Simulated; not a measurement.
# Br2Li2Cl4H8, a composed functional: a self-consistent calculation at fixed positions

Program: an electronic-structure code (development build), plane waves with its own PAW datasets. The cell is a known structure type with other elements put in, at an estimated volume. It was generated, and needn't be a real material.

## Input

Lengths are in Å, energies in eV and positions fractional. Keys for the starting density, mixing and convergence are left out.

```yaml
crystal:
  lattice:
    - [6.043954, 0.0, 0.0]
    - [3.017336, 6.641519, 0.0]
    - [1.011112, 3.096419, 6.538636]
  atoms:
    - { symbol: Br, position: [0.25544, 0.12204, 0.23322] }
    - { symbol: Br, position: [0.74456, 0.87796, 0.76678] }
    - { symbol: Li, position: [0.309, 0.378, 0.483] }
    - { symbol: Li, position: [0.691, 0.622, 0.517] }
    - { symbol: Cl, position: [0.9858, 0.7182, 0.2951] }
    - { symbol: Cl, position: [0.0142, 0.2818, 0.7049] }
    - { symbol: Cl, position: [0.6131, 0.4807, 0.2914] }
    - { symbol: Cl, position: [0.3869, 0.5193, 0.7086] }
    - { symbol: H, position: [0.978946, 0.862133, 0.315071] }
    - { symbol: H, position: [0.021054, 0.137867, 0.684929] }
    - { symbol: H, position: [0.808113, 0.371732, 0.301509] }
    - { symbol: H, position: [0.191887, 0.628268, 0.698491] }
    - { symbol: H, position: [0.58352, 0.622471, 0.138905] }
    - { symbol: H, position: [0.41648, 0.377529, 0.861095] }
    - { symbol: H, position: [0.967163, 0.779301, 0.127484] }
    - { symbol: H, position: [0.032837, 0.220699, 0.872516] }
kpoints:
  mp_grid: { grid: [4, 3, 3], shift: [0.5, 0.0, 0.5] }
magnetization:
  spin_polarized: false
scf:
  occupations: { method: gaussian, width: 0.295 }
  lower_state_search: "off"
hamiltonian:
  pseudopotentials: { kind: paw }
  xc: { exchange: b88, correlation: pbe }
basis:
  ecutwfc: 420
```

## Result

- Free energy: -10440.5172 eV per cell, -652.5323 eV per atom (its zero depends on the PAW datasets)
- Energy extrapolated to zero smearing: -10440.4305 eV per cell
- Valence electrons: 56
- k-points at the start of the run: 18
- Spin: not polarised

Electrons near each atom are the smooth valence density's integral over a sphere (radii in Å: Br 1.40, Li 1.40, Cl 1.28, H 0.66). The spheres may overlap, only waves up to 11 Å⁻¹ are summed, and the values aren't ionic charges.

| Atom | Electrons |
|---|---|
| Br 1 | 6.02 |
| Br 2 | 6.02 |
| Li 3 | 2.88 |
| Li 4 | 2.88 |
| Cl 5 | 7.01 |
| Cl 6 | 7.01 |
| Cl 7 | 6.99 |
| Cl 8 | 6.99 |
| H 9 | 1.07 |
| H 10 | 1.07 |
| H 11 | 1.06 |
| H 12 | 1.06 |
| H 13 | 1.06 |
| H 14 | 1.06 |
| H 15 | 1.06 |
| H 16 | 1.06 |

Long-wave Fourier components of the smooth valence density, as its integral over the cell times exp(-iG·r), in electrons:

| h k l | d, Å | Re | Im |
|---|---|---|---|
| 0 0 1 | 6.539 | -9.28 | 0.00 |
| 0 1 0 | 6.003 | -9.98 | 0.00 |
| 0 1 1 | 5.839 | 10.6 | 0.00 |
| 1 0 0 | 5.494 | 2.95 | 0.00 |
| 1 1 0 | 5.212 | -1.86 | 0.00 |
| 1 1 1 | 4.911 | -3.69 | 0.00 |
| 1 0 -1 | 4.325 | 0.83 | 0.00 |
| 1 0 1 | 4.097 | -0.43 | 0.00 |
| 0 1 -1 | 3.702 | 3.00 | 0.00 |
| 0 1 2 | 3.588 | -1.86 | 0.00 |
| 1 2 1 | 3.561 | 1.98 | 0.00 |
| 1 1 -1 | 3.559 | 1.35 | 0.00 |
| 1 -1 -1 | 3.461 | 17.7 | 0.00 |
| 1 -1 0 | 3.431 | 14.2 | 0.00 |

This state isn't known to be the ground state.
